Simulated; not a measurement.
# ReO8Cu6, PBE: a self-consistent calculation at fixed positions

Program: an electronic-structure code (development build), plane waves with its own PAW datasets. The cell is a slab in vacuum. It was generated, and needn't be a real material.

## Input

Lengths are in Å, energies in eV and positions fractional. Keys for the starting density, mixing and convergence are left out.

```yaml
crystal:
  lattice:
    - [5.788914, 0.0, 0.0]
    - [2.96866, 5.035499, 0.0]
    - [0.0, 0.0, 20.62256269]
  atoms:
    - { symbol: Re, position: [0.055285, 0.041946, 0.41216992], spin: -2.0 }
    - { symbol: O, position: [0.865614, 0.394485, 0.47475676] }
    - { symbol: O, position: [0.369593, 0.865434, 0.47149328] }
    - { symbol: O, position: [0.522392, 0.052075, 0.58783008] }
    - { symbol: O, position: [0.036481, 0.541371, 0.58442111] }
    - { symbol: O, position: [0.523818, 0.559855, 0.58471811] }
    - { symbol: O, position: [0.87416, 0.868191, 0.47457158] }
    - { symbol: O, position: [0.371757, 0.373535, 0.47215403] }
    - { symbol: O, position: [0.026538, 0.052004, 0.58638773] }
    - { symbol: Cu, position: [0.545736, 0.033231, 0.41701343], spin: 1.0 }
    - { symbol: Cu, position: [0.713353, 0.204943, 0.52848447], spin: 1.0 }
    - { symbol: Cu, position: [0.195433, 0.711118, 0.52716177], spin: 1.0 }
    - { symbol: Cu, position: [0.034294, 0.541652, 0.4160238], spin: 1.0 }
    - { symbol: Cu, position: [0.544529, 0.54153, 0.41412873], spin: 1.0 }
    - { symbol: Cu, position: [0.198284, 0.214282, 0.53007172], spin: 1.0 }
kpoints:
  mp_grid: { grid: [4, 4, 1], shift: [0.5, 0.5, 0.0] }
magnetization:
  spin_polarized: true
scf:
  occupations: { method: fermi_dirac, width: 0.0133 }
hamiltonian:
  pseudopotentials: { kind: paw }
  xc: pbe
efield:
  axis: 3
  dipole_correction: true
  amplitude: 0.169
basis:
  ecutwfc: 420
```

## Result

- Free energy: -55132.8205 eV per cell, -3675.5214 eV per atom (its zero depends on the PAW datasets)
- Energy extrapolated to zero smearing: -55132.8178 eV per cell
- Valence electrons: 177
- k-points at the start of the run: 8
- Spin: collinear
- Total spin moment of the cell: about 4.4 μB

Electrons near each atom are the smooth valence density's integral over a sphere (radii in Å: Re 1.40, O 0.95, Cu 1.40). The spheres may overlap, only waves up to 11 Å⁻¹ are summed, and the values aren't ionic charges. The spin moments are the program's own, from other spheres that don't overlap.

| Atom | Electrons | Spin moment, μB |
|---|---|---|
| Re 1 | 13.35 | -1.23 |
| O 2 | 5.63 | 0.04 |
| O 3 | 5.68 | -0.02 |
| O 4 | 5.26 | 1.18 |
| O 5 | 5.29 | 1.15 |
| O 6 | 5.26 | 1.18 |
| O 7 | 5.65 | 0.04 |
| O 8 | 5.70 | 0.10 |
| O 9 | 5.41 | 0.77 |
| Cu 10 | 18.57 | -0.04 |
| Cu 11 | 18.90 | 0.66 |
| Cu 12 | 19.09 | 0.68 |
| Cu 13 | 18.61 | -0.06 |
| Cu 14 | 18.58 | -0.02 |
| Cu 15 | 18.99 | 0.70 |

Long-wave Fourier components of the smooth valence density, as its integral over the cell times exp(-iG·r), in electrons:

| h k l | d, Å | Re | Im |
|---|---|---|---|
| 0 0 1 | 20.623 | -161 | -17.9 |
| 0 0 2 | 10.311 | 118 | 28.5 |
| 0 0 3 | 6.874 | -62.3 | -27.5 |
| 0 0 4 | 5.156 | 9.57 | 15.3 |
| 1 1 0 | 5.051 | 8.04 | 9.01 |
| 0 1 0 | 5.035 | -1.37 | -13.3 |
| 1 0 0 | 4.987 | 2.01 | -14.0 |
| 1 1 1 | 4.906 | -9.61 | -4.21 |
| 1 1 -1 | 4.906 | -7.09 | -13.9 |
| 0 1 1 | 4.892 | 5.45 | 16.9 |
| 0 1 -1 | 4.892 | -3.63 | 9.53 |
| 1 0 1 | 4.847 | 1.29 | 17.6 |
| 1 0 -1 | 4.847 | -6.25 | 10.0 |
| 1 1 2 | 4.536 | 11.5 | -0.25 |

This state isn't known to be the ground state.
